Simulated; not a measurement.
# Ge6In10, a composed functional: a self-consistent calculation at fixed positions

Program: an electronic-structure code (development build), plane waves with its own PAW datasets. The cell is a known structure type with other elements put in, then strained and with its atoms displaced. It was generated, and needn't be a real material.

## Input

Lengths are in Å, energies in eV and positions fractional. Keys for the starting density, mixing and convergence are left out.

```yaml
crystal:
  lattice:
    - [6.196334, -0.001327, -0.000614]
    - [-0.002572, 12.015195, -0.002489]
    - [-0.000457, -0.000954, 4.607361]
  atoms:
    - { symbol: Ge, position: [0.322732, 0.387098, 0.504271] }
    - { symbol: Ge, position: [0.683044, 0.605815, 0.492034] }
    - { symbol: Ge, position: [0.804609, 0.108397, 0.508681] }
    - { symbol: Ge, position: [0.197346, 0.892633, 0.496974] }
    - { symbol: In, position: [0.99654, 0.508264, 0.013962] }
    - { symbol: In, position: [0.488166, 0.007635, 0.003499] }
    - { symbol: Ge, position: [0.026023, 0.991225, 0.97348] }
    - { symbol: Ge, position: [0.472693, 0.5041, 0.991863] }
    - { symbol: In, position: [0.355292, 0.150212, 0.482747] }
    - { symbol: In, position: [0.680618, 0.846713, 0.475168] }
    - { symbol: In, position: [0.843781, 0.341753, 0.520391] }
    - { symbol: In, position: [0.129564, 0.65858, 0.489414] }
    - { symbol: In, position: [0.103439, 0.241995, 0.979355] }
    - { symbol: In, position: [0.928015, 0.764005, 0.007131] }
    - { symbol: In, position: [0.602103, 0.262303, 0.992068] }
    - { symbol: In, position: [0.40354, 0.738016, 0.002412] }
kpoints:
  mp_grid: { grid: [3, 2, 4], shift: [0.5, 0.5, 0.5] }
magnetization:
  spin_polarized: false
scf:
  occupations: { method: gaussian, width: 0.015 }
  lower_state_search: "off"
hamiltonian:
  pseudopotentials: { kind: paw }
  xc: { exchange: rpw86, correlation: lda }
basis:
  ecutwfc: 420
```

## Result

- Free energy: -83181.6273 eV per cell, -5198.8517 eV per atom (its zero depends on the PAW datasets)
- Energy extrapolated to zero smearing: -83181.6273 eV per cell
- Valence electrons: 214
- k-points at the start of the run: 12
- Spin: not polarised

Electrons near each atom are the smooth valence density's integral over a sphere (radii in Å: Ge 1.40, In 1.40). The spheres may overlap, only waves up to 11 Å⁻¹ are summed, and the values aren't ionic charges.

| Atom | Electrons |
|---|---|
| Ge 1 | 12.77 |
| Ge 2 | 12.76 |
| Ge 3 | 12.77 |
| Ge 4 | 12.83 |
| In 5 | 11.51 |
| In 6 | 11.54 |
| Ge 7 | 12.83 |
| Ge 8 | 12.79 |
| In 9 | 11.60 |
| In 10 | 11.58 |
| In 11 | 11.61 |
| In 12 | 11.62 |
| In 13 | 11.59 |
| In 14 | 11.67 |
| In 15 | 11.63 |
| In 16 | 11.59 |

Long-wave Fourier components of the smooth valence density, as its integral over the cell times exp(-iG·r), in electrons:

| h k l | d, Å | Re | Im |
|---|---|---|---|
| 0 1 0 | 12.015 | 0.84 | 0.73 |
| 1 0 0 | 6.196 | 0.78 | -3.73 |
| 0 2 0 | 6.008 | -2.93 | -0.54 |
| 1 -1 0 | 5.508 | 4.89 | -6.89 |
| 1 1 0 | 5.506 | 7.07 | 3.96 |
| 0 0 1 | 4.607 | -3.36 | 0.75 |
| 1 -2 0 | 4.314 | -11.7 | -5.76 |
| 1 2 0 | 4.312 | 6.38 | -0.60 |
| 0 1 -1 | 4.303 | -6.28 | 0.67 |
| 0 1 1 | 4.301 | 4.24 | 2.00 |
| 0 3 0 | 4.005 | 1.34 | 3.23 |
| 1 0 -1 | 3.698 | 0.60 | -9.77 |
| 1 0 1 | 3.697 | 0.68 | -4.64 |
| 0 2 -1 | 3.657 | 9.45 | -1.28 |

This state isn't known to be the ground state.
